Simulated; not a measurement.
# V2Fe2, a composed functional: a self-consistent calculation at fixed positions

Program: an electronic-structure code (development build), plane waves with its own PAW datasets. The cell is strained, with displaced atoms. It was generated, and needn't be a real material.

## Input

Lengths are in Å, energies in eV and positions fractional. Keys for the starting density, mixing and convergence are left out.

```yaml
crystal:
  lattice:
    - [2.965669, -0.015143, -2.945591]
    - [0.000997, 2.971163, 0.01614]
    - [2.982087, 0.017137, 2.962009]
  atoms:
    - { symbol: V, position: [0.105073, 0.352771, 0.498092], spin: 2.0 }
    - { symbol: V, position: [0.449744, 0.550445, 0.994831], spin: -2.0 }
    - { symbol: Fe, position: [0.952212, 0.076062, 0.987747], spin: 4.0 }
    - { symbol: Fe, position: [0.56335, 0.003178, 0.550008], spin: -4.0 }
kpoints:
  mp_grid: { grid: [4, 6, 4], shift: [0.0, 0.0, 0.0] }
magnetization:
  spin_polarized: true
scf:
  occupations: { method: methfessel_paxton, width: 0.0357 }
hamiltonian:
  pseudopotentials: { kind: paw }
  xc:
    exchange: { pbe: { weight: 1.0, kappa: 0.815, mu: 0.1793 } }
    correlation: { pbesol: 1.0 }
basis:
  ecutwfc: 420
```

## Result

- Free energy: -14747.5147 eV per cell, -3686.8787 eV per atom (its zero depends on the PAW datasets)
- Energy extrapolated to zero smearing: -14747.5148 eV per cell
- Valence electrons: 58
- k-points at the start of the run: 52
- Spin: collinear
- Total spin moment of the cell: about 0.2 μB

Electrons near each atom are the smooth valence density's integral over a sphere (radii in Å: V 1.40, Fe 1.40). The spheres may overlap, only waves up to 11 Å⁻¹ are summed, and the values aren't ionic charges. The spin moments are the program's own, from other spheres that don't overlap.

| Atom | Electrons | Spin moment, μB |
|---|---|---|
| V 1 | 12.61 | -0.12 |
| V 2 | 12.44 | -0.13 |
| Fe 3 | 16.03 | 0.38 |
| Fe 4 | 16.12 | 0.16 |

Long-wave Fourier components of the smooth valence density, as the integral over the cell of the density times exp(-iG·r), in electrons:

| h k l | d, Å | Re | Im |
|---|---|---|---|
| 0 0 1 | 4.203 | 0.61 | 5.39 |
| 1 0 0 | 4.180 | -1.19 | -0.28 |
| 1 0 1 | 2.974 | 4.89 | -1.07 |
| 0 1 0 | 2.971 | 8.71 | -9.61 |
| 1 0 -1 | 2.954 | 8.08 | 4.45 |
| 0 1 1 | 2.436 | -2.81 | 7.01 |
| 1 -1 0 | 2.430 | 3.58 | 21.8 |
| 0 1 -1 | 2.417 | -3.35 | -0.21 |
| 1 1 0 | 2.413 | 0.87 | 0.39 |
| 1 -1 -1 | 2.106 | 20.3 | 2.51 |
| 1 1 1 | 2.103 | 27.0 | -4.92 |
| 0 0 2 | 2.102 | 27.6 | -3.27 |
| 1 -1 1 | 2.101 | 17.1 | -1.25 |
| 2 0 0 | 2.090 | 19.5 | -3.53 |

This state isn't known to be the ground state.
